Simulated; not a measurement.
# Ru4Th2, PBE: a self-consistent calculation at fixed positions

Program: an electronic-structure code (development build), plane waves with its own PAW datasets. The cell is disordered. It was generated, and needn't be a real material.

## Input

Lengths are in Å, energies in eV and positions fractional. Keys for the starting density, mixing and convergence are left out.

```yaml
crystal:
  lattice:
    - [5.151382, -0.070048, -0.437219]
    - [-0.038633, 4.956016, 0.295845]
    - [-0.155173, -1.372913, 4.469462]
  atoms:
    - { symbol: Ru, position: [0.313773, 0.302352, 0.178547] }
    - { symbol: Ru, position: [0.671861, 0.754002, 0.779434] }
    - { symbol: Ru, position: [0.410175, 0.8054, 0.317558] }
    - { symbol: Ru, position: [0.562621, 0.219828, 0.747072] }
    - { symbol: Th, position: [0.917089, 0.005966, 0.348532] }
    - { symbol: Th, position: [0.160552, 0.573435, 0.730688] }
kpoints:
  mp_grid: { grid: [4, 4, 4], shift: [0.0, 0.5, 0.5] }
magnetization:
  spin_polarized: false
scf:
  occupations: { method: fermi_dirac }
  lower_state_search: "off"
hamiltonian:
  pseudopotentials: { kind: paw }
  xc: pbe
basis:
  ecutwfc: 420
```

## Result

- Free energy: -49979.6536 eV per cell, -8329.9423 eV per atom (its zero depends on the PAW datasets)
- Energy extrapolated to zero smearing: -49979.5349 eV per cell
- Valence electrons: 88
- k-points at the start of the run: 32
- Spin: not polarised

Electrons near each atom are the smooth valence density's integral over a sphere (radii in Å: Ru 1.40, Th 1.40). The spheres may overlap, only waves up to 11 Å⁻¹ are summed, and the values aren't ionic charges.

| Atom | Electrons |
|---|---|
| Ru 1 | 15.43 |
| Ru 2 | 15.61 |
| Ru 3 | 15.66 |
| Ru 4 | 15.45 |
| Th 5 | 8.93 |
| Th 6 | 9.03 |

Long-wave Fourier components of the smooth valence density, as its integral over the cell times exp(-iG·r), in electrons:

| h k l | d, Å | Re | Im |
|---|---|---|---|
| 1 0 0 | 5.132 | -23.9 | -5.34 |
| 0 1 0 | 4.818 | 3.77 | 3.24 |
| 0 0 1 | 4.514 | -2.56 | 3.42 |
| 0 1 -1 | 3.778 | -3.23 | 0.50 |
| 1 -1 0 | 3.611 | 5.92 | 7.92 |
| 1 0 -1 | 3.610 | 20.4 | 2.69 |
| 1 1 0 | 3.421 | -9.34 | 9.54 |
| 1 0 1 | 3.205 | -22.2 | -4.52 |
| 1 1 -1 | 3.130 | 2.98 | 9.75 |
| 1 -1 1 | 2.962 | 15.1 | -7.56 |
| 0 1 1 | 2.958 | -6.23 | -10.4 |
| 1 -1 -1 | 2.696 | -0.13 | 0.91 |
| 2 0 0 | 2.566 | -0.95 | 0.59 |
| 1 1 1 | 2.448 | -13.6 | 0.18 |

This state isn't known to be the ground state.
